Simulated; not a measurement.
# Zn2P2Ca, Hartree-Fock: a self-consistent calculation at fixed positions

Program: an electronic-structure code (development build), plane waves with its own PAW datasets. The cell is strained, with displaced atoms. It was generated, and needn't be a real material.

## Input

Lengths are in Å, energies in eV and positions fractional. Keys for the starting density, mixing and convergence are left out.

```yaml
crystal:
  lattice:
    - [2.026283, 3.552993, -0.015506]
    - [-1.984792, 3.529038, 0.004773]
    - [-0.03433, -0.010491, 6.841794]
  atoms:
    - { symbol: Zn, position: [0.323097, 0.348952, 0.63596] }
    - { symbol: Zn, position: [0.703484, 0.635635, 0.361084] }
    - { symbol: P, position: [0.339684, 0.306201, 0.265703] }
    - { symbol: P, position: [0.67091, 0.681915, 0.741967] }
    - { symbol: Ca, position: [0.00682, 0.997083, 0.005979] }
kpoints:
  mp_grid: { grid: [3, 3, 2], shift: [0, 0, 0] }
magnetization:
  spin_polarized: false
scf:
  occupations: { method: fermi_dirac }
hamiltonian:
  pseudopotentials: { kind: paw }
  xc: hf
basis:
  ecutwfc: 420
```

## Result

The hybrid ran on the mesh above. Its free energy and density were then corrected to a 5×5×3 mesh, by adding the change that a PBE run showed between the two meshes.

- Free energy: -9849.0916 eV per cell, -1969.8183 eV per atom (its zero depends on the PAW datasets)
- Valence electrons: 44
- k-points at the start of the run: 10
- Spin: not polarised

Electrons near each atom are the smooth valence density's integral over a sphere (radii in Å: Zn 1.40, P 1.39, Ca 1.40). The spheres may overlap, only waves up to 11 Å⁻¹ are summed, and the values aren't ionic charges.

| Atom | Electrons |
|---|---|
| Zn 1 | 11.28 |
| Zn 2 | 11.30 |
| P 3 | 4.82 |
| P 4 | 4.77 |
| Ca 5 | 8.35 |

Long-wave Fourier components of the smooth valence density, as its integral over the cell times exp(-iG·r), in electrons:

| h k l | d, Å | Re | Im |
|---|---|---|---|
| 0 0 1 | 6.841 | -6.37 | -0.41 |
| 1 1 0 | 3.541 | -6.03 | 0.15 |
| 1 0 0 | 3.508 | -3.01 | 0.37 |
| 0 1 0 | 3.472 | -6.98 | -0.51 |
| 0 0 2 | 3.421 | -1.52 | -0.29 |
| 1 1 -1 | 3.148 | 19.7 | -0.78 |
| 1 1 1 | 3.141 | 3.44 | -0.28 |
| 1 0 -1 | 3.134 | 1.38 | 0.69 |
| 1 0 1 | 3.108 | 18.6 | -1.47 |
| 0 1 1 | 3.106 | 19.3 | 0.84 |
| 0 1 -1 | 3.087 | 6.14 | 0.42 |
| 1 1 -2 | 2.464 | -5.65 | 0.95 |
| 1 0 -2 | 2.462 | 20.1 | -1.34 |
| 1 1 2 | 2.457 | 19.7 | -0.75 |

This state isn't known to be the ground state.
